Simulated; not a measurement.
# YbPd2Si2, a composed functional: a self-consistent calculation at fixed positions

Program: an electronic-structure code (development build), plane waves with its own PAW datasets. The cell is disordered. It was generated, and needn't be a real material.

## Input

Lengths are in Å, energies in eV and positions fractional. Keys for the starting density, mixing and convergence are left out.

```yaml
crystal:
  lattice:
    - [3.813358, 0.958503, -0.25743]
    - [-0.879206, 4.585627, 0.127293]
    - [0.095571, 0.321384, 4.851824]
  atoms:
    - { symbol: Yb, position: [0.241682, 0.239943, 0.71108] }
    - { symbol: Pd, position: [0.764743, 0.185575, 0.155593] }
    - { symbol: Pd, position: [0.387758, 0.765408, 0.402721] }
    - { symbol: Si, position: [0.904383, 0.757312, 0.705995] }
    - { symbol: Si, position: [0.428224, 0.706434, 0.930471] }
kpoints:
  mp_grid: { grid: [5, 4, 4], shift: [0.0, 0.0, 0.0] }
magnetization:
  spin_polarized: false
scf:
  occupations: { method: tetrahedron }
  lower_state_search: "off"
hamiltonian:
  pseudopotentials: { kind: paw }
  xc: { exchange: { slater: 0.77, pbe: 0.23 }, correlation: lyp }
basis:
  ecutwfc: 420
```

## Result

- Free energy: -28413.4290 eV per cell, -5682.6858 eV per atom (its zero depends on the PAW datasets)
- Valence electrons: 68
- k-points at the start of the run: 42
- Spin: not polarised

Electrons near each atom are the smooth valence density's integral over a sphere (radii in Å: Yb 1.40, Pd 1.40, Si 1.40). The spheres may overlap, only waves up to 11 Å⁻¹ are summed, and the values aren't ionic charges.

| Atom | Electrons |
|---|---|
| Yb 1 | 22.35 |
| Pd 2 | 17.13 |
| Pd 3 | 17.56 |
| Si 4 | 3.81 |
| Si 5 | 3.85 |

Long-wave Fourier components of the smooth valence density, as its integral over the cell times exp(-iG·r), in electrons:

| h k l | d, Å | Re | Im |
|---|---|---|---|
| 0 0 1 | 4.841 | -7.21 | 1.90 |
| 0 1 0 | 4.645 | 8.02 | -14.2 |
| 1 0 0 | 3.932 | -8.37 | -13.7 |
| 0 1 1 | 3.514 | 13.8 | -16.0 |
| 0 1 -1 | 3.210 | -11.2 | -7.71 |
| 1 0 -1 | 3.106 | -14.7 | 10.8 |
| 1 1 0 | 3.090 | 1.69 | -7.85 |
| 1 0 1 | 3.001 | 27.4 | 21.5 |
| 1 -1 0 | 2.919 | -1.62 | 13.3 |
| 1 1 1 | 2.644 | 3.94 | -17.7 |
| 1 -1 -1 | 2.597 | -11.3 | -28.8 |
| 1 1 -1 | 2.567 | 5.42 | 34.1 |
| 0 0 2 | 2.421 | -13.0 | -6.37 |
| 1 -1 1 | 2.413 | 5.08 | 22.3 |

This state isn't known to be the ground state.
